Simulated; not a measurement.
# Ta2Al2O6, a composed functional: a self-consistent calculation at fixed positions

Program: an electronic-structure code (development build), plane waves with its own PAW datasets. The cell is a known structure type with other elements put in, then strained and with its atoms displaced. It was generated, and needn't be a real material.

## Input

Lengths are in Å, energies in eV and positions fractional. Keys for the starting density, mixing and convergence are left out.

```yaml
crystal:
  lattice:
    - [2.526629, 1.44384, 4.015294]
    - [-2.432495, 1.412508, 3.968573]
    - [0.019933, -2.803504, 3.973189]
  atoms:
    - { symbol: Ta, position: [0.245158, 0.250988, 0.262259] }
    - { symbol: Ta, position: [0.76024, 0.740792, 0.734335] }
    - { symbol: Al, position: [0.999164, 0.999113, 0.000137] }
    - { symbol: Al, position: [0.503067, 0.483354, 0.537248] }
    - { symbol: O, position: [0.788512, 0.734029, 0.20993] }
    - { symbol: O, position: [0.251225, 0.779181, 0.72575] }
    - { symbol: O, position: [0.716153, 0.253456, 0.780128] }
    - { symbol: O, position: [0.233456, 0.287962, 0.733786] }
    - { symbol: O, position: [0.712375, 0.253902, 0.296966] }
    - { symbol: O, position: [0.262932, 0.721814, 0.253] }
kpoints:
  mp_grid: { grid: [5, 5, 5], shift: [0.0, 0.5, 0.5] }
magnetization:
  spin_polarized: false
scf:
  occupations: { method: fermi_dirac }
  lower_state_search: "off"
hamiltonian:
  pseudopotentials: { kind: paw }
  xc: { exchange: { rpbe: 0.22, b88: 0.78 }, correlation: pbe }
total_charge: 1
basis:
  ecutwfc: 420
```

## Result

- Free energy: -24435.7082 eV per cell, -2443.5708 eV per atom (its zero depends on the PAW datasets)
- Energy extrapolated to zero smearing: -24435.6187 eV per cell
- Valence electrons: 67
- k-points at the start of the run: 63
- Spin: not polarised

Electrons near each atom are the smooth valence density's integral over a sphere (radii in Å: Ta 1.40, Al 1.40, O 0.95). The spheres may overlap, only waves up to 11 Å⁻¹ are summed, and the values aren't ionic charges.

| Atom | Electrons |
|---|---|
| Ta 1 | 10.83 |
| Ta 2 | 10.82 |
| Al 3 | 5.99 |
| Al 4 | 7.49 |
| O 5 | 5.89 |
| O 6 | 5.93 |
| O 7 | 5.96 |
| O 8 | 5.93 |
| O 9 | 5.89 |
| O 10 | 5.84 |

Long-wave Fourier components of the smooth valence density, as its integral over the cell times exp(-iG·r), in electrons:

| h k l | d, Å | Re | Im |
|---|---|---|---|
| 1 0 0 | 4.075 | -0.18 | -0.35 |
| 0 1 0 | 3.994 | -2.50 | -0.17 |
| 1 1 1 | 3.985 | 0.66 | 0.21 |
| 0 0 1 | 3.978 | -2.14 | 0.46 |
| 1 0 1 | 3.486 | -3.72 | 1.69 |
| 1 1 0 | 3.468 | -3.74 | 2.82 |
| 0 1 1 | 3.458 | -3.65 | 1.80 |
| 1 -1 0 | 2.479 | 2.61 | -2.12 |
| 2 1 1 | 2.479 | 2.78 | -0.18 |
| 1 0 -1 | 2.465 | 3.22 | 1.54 |
| 0 1 -1 | 2.439 | 2.55 | 0.51 |
| 1 2 1 | 2.432 | 2.61 | 2.86 |
| 1 1 2 | 2.431 | 2.44 | 3.33 |
| 2 0 1 | 2.123 | 2.97 | 0.05 |

This state isn't known to be the ground state.
